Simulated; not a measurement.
# As2Rh2La2, r2SCAN: a self-consistent calculation at fixed positions

Program: an electronic-structure code (development build), plane waves with its own PAW datasets. The cell is disordered. It was generated, and needn't be a real material.

## Input

Lengths are in Å, energies in eV and positions fractional. Keys for the starting density, mixing and convergence are left out.

```yaml
crystal:
  lattice:
    - [4.089189, 0.319277, 0.538869]
    - [-0.311495, 6.823737, -0.312504]
    - [-1.165217, -1.315477, 4.931739]
  atoms:
    - { symbol: As, position: [0.77302, 0.615914, 0.158186] }
    - { symbol: As, position: [0.190794, 0.953514, 0.434102] }
    - { symbol: Rh, position: [0.241793, 0.335714, 0.978964] }
    - { symbol: Rh, position: [0.703505, 0.062201, 0.825966] }
    - { symbol: La, position: [0.220264, 0.745097, 0.851827] }
    - { symbol: La, position: [0.681954, 0.361567, 0.498951] }
kpoints:
  mp_grid: { grid: [5, 3, 4], shift: [0.0, 0.0, 0.5] }
magnetization:
  spin_polarized: false
scf:
  occupations: { method: gaussian, width: 0.1891 }
  lower_state_search: "off"
hamiltonian:
  pseudopotentials: { kind: paw }
  xc: r2scan
basis:
  ecutwfc: 500
```

## Result

- Free energy: -35091.8959 eV per cell, -5848.6493 eV per atom (its zero depends on the PAW datasets)
- Energy extrapolated to zero smearing: -35091.8628 eV per cell
- Valence electrons: 86
- k-points at the start of the run: 30
- Spin: not polarised

Electrons near each atom are the smooth valence density's integral over a sphere (radii in Å: As 1.40, Rh 1.40, La 1.40). The spheres may overlap, only waves up to 11 Å⁻¹ are summed, and the values aren't ionic charges.

| Atom | Electrons |
|---|---|
| As 1 | 14.16 |
| As 2 | 13.98 |
| Rh 3 | 16.14 |
| Rh 4 | 16.16 |
| La 5 | 8.37 |
| La 6 | 8.23 |

Long-wave Fourier components of the smooth valence density, as its integral over the cell times exp(-iG·r), in electrons:

| h k l | d, Å | Re | Im |
|---|---|---|---|
| 0 1 0 | 6.557 | 3.46 | -3.98 |
| 0 0 1 | 4.988 | 13.2 | 4.47 |
| 0 1 -1 | 4.654 | -22.2 | -17.1 |
| 1 0 0 | 4.109 | 1.52 | -0.29 |
| 0 1 1 | 3.519 | -3.35 | 7.43 |
| 1 -1 0 | 3.493 | 2.24 | -9.53 |
| 1 1 0 | 3.470 | -1.44 | 1.52 |
| 1 0 -1 | 3.365 | -1.51 | 6.48 |
| 0 2 0 | 3.279 | 7.50 | 1.62 |
| 1 1 -1 | 3.247 | -0.84 | 8.94 |
| 0 2 -1 | 3.184 | -10.2 | -7.57 |
| 1 0 1 | 3.007 | -1.36 | -2.67 |
| 1 -1 1 | 2.936 | -11.3 | 4.45 |
| 1 -1 -1 | 2.792 | 24.8 | 28.5 |

This state isn't known to be the ground state.
